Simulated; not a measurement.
# Pr2Pt4, PBE +U: a self-consistent calculation at fixed positions

Program: an electronic-structure code (development build), plane waves with its own PAW datasets. The cell matches entry 1538203 of the Crystallography Open Database, at 1.009 times its volume per atom.

## Input

Lengths are in Å, energies in eV and positions fractional. Keys for the starting density, mixing and convergence are left out.

```yaml
crystal:
  lattice:
    - [0.0, 3.86556217, 3.86556217]
    - [3.86556217, 0.0, 3.86556217]
    - [3.86556217, 3.86556217, 0.0]
  atoms:
    - { symbol: Pr, position: [0.0, 0.0, 0.0], spin: 2.0 }
    - { symbol: Pr, position: [0.25, 0.25, 0.25], spin: 2.0 }
    - { symbol: Pt, position: [0.625, 0.625, 0.625], spin: 0.0 }
    - { symbol: Pt, position: [0.125, 0.625, 0.625], spin: 0.0 }
    - { symbol: Pt, position: [0.625, 0.625, 0.125], spin: 0.0 }
    - { symbol: Pt, position: [0.625, 0.125, 0.625], spin: 0.0 }
kpoints:
  mp_grid: { grid: [4, 4, 4], shift: [0.0, 0.0, 0.0] }
magnetization:
  spin_polarized: true
scf:
  occupations: { method: fermi_dirac, width: 0.0415 }
hamiltonian:
  pseudopotentials: { kind: paw }
  xc: pbe
  hubbard:
    projectors: all-electron-ortho-atomic
    sites: [{ species: Pr, l: f, u_eff: 2.99 }]
basis:
  ecutwfc: 420
```

## Result

- Free energy: -63966.2879 eV per cell, -10661.0480 eV per atom (its zero depends on the PAW datasets)
- Energy extrapolated to zero smearing: -63966.2774 eV per cell
- Valence electrons: 98
- k-points at the start of the run: 36 (the crystal's symmetry wasn't imposed)
- Spin: collinear
- Total spin moment of the cell: about 4.6 μB

Electrons near each atom are the smooth valence density's integral over a sphere (radii in Å: Pr 1.40, Pt 1.40). The spheres may overlap, only waves up to 11 Å⁻¹ are summed, and the values aren't ionic charges. The spin moments are the program's own, from other spheres that don't overlap.

| Atom | Electrons | Spin moment, μB |
|---|---|---|
| Pr 1 | 10.48 | 2.13 |
| Pr 2 | 10.48 | 2.13 |
| Pt 3 | 17.10 | -0.01 |
| Pt 4 | 17.10 | -0.01 |
| Pt 5 | 17.10 | -0.01 |
| Pt 6 | 17.10 | -0.01 |

Long-wave Fourier components of the smooth valence density, as its integral over the cell times exp(-iG·r), in electrons:

| h k l | d, Å | Re | Im |
|---|---|---|---|
| 0 0 1 | 4.464 | -11.5 | 11.5 |
| 0 1 0 | 4.464 | -11.5 | 11.5 |
| 1 0 0 | 4.464 | -11.5 | 11.5 |
| 1 1 1 | 4.464 | -11.5 | -11.5 |
| 0 1 -1 | 2.733 | 9.56 | 0.00 |
| 1 0 -1 | 2.733 | 9.54 | 0.00 |
| 1 1 2 | 2.733 | 9.54 | 0.00 |
| 1 2 1 | 2.733 | 9.56 | 0.00 |
| 1 -1 0 | 2.733 | 9.56 | 0.00 |
| 2 1 1 | 2.733 | 9.54 | 0.00 |
| 0 1 2 | 2.331 | 15.1 | 15.1 |
| 0 2 1 | 2.331 | 15.1 | 15.1 |
| 1 0 2 | 2.331 | 15.1 | 15.1 |
| 1 1 -1 | 2.331 | 15.1 | -15.1 |

This state isn't known to be the ground state. An open f shell has many self-consistent states, and a run often ends in a higher one.
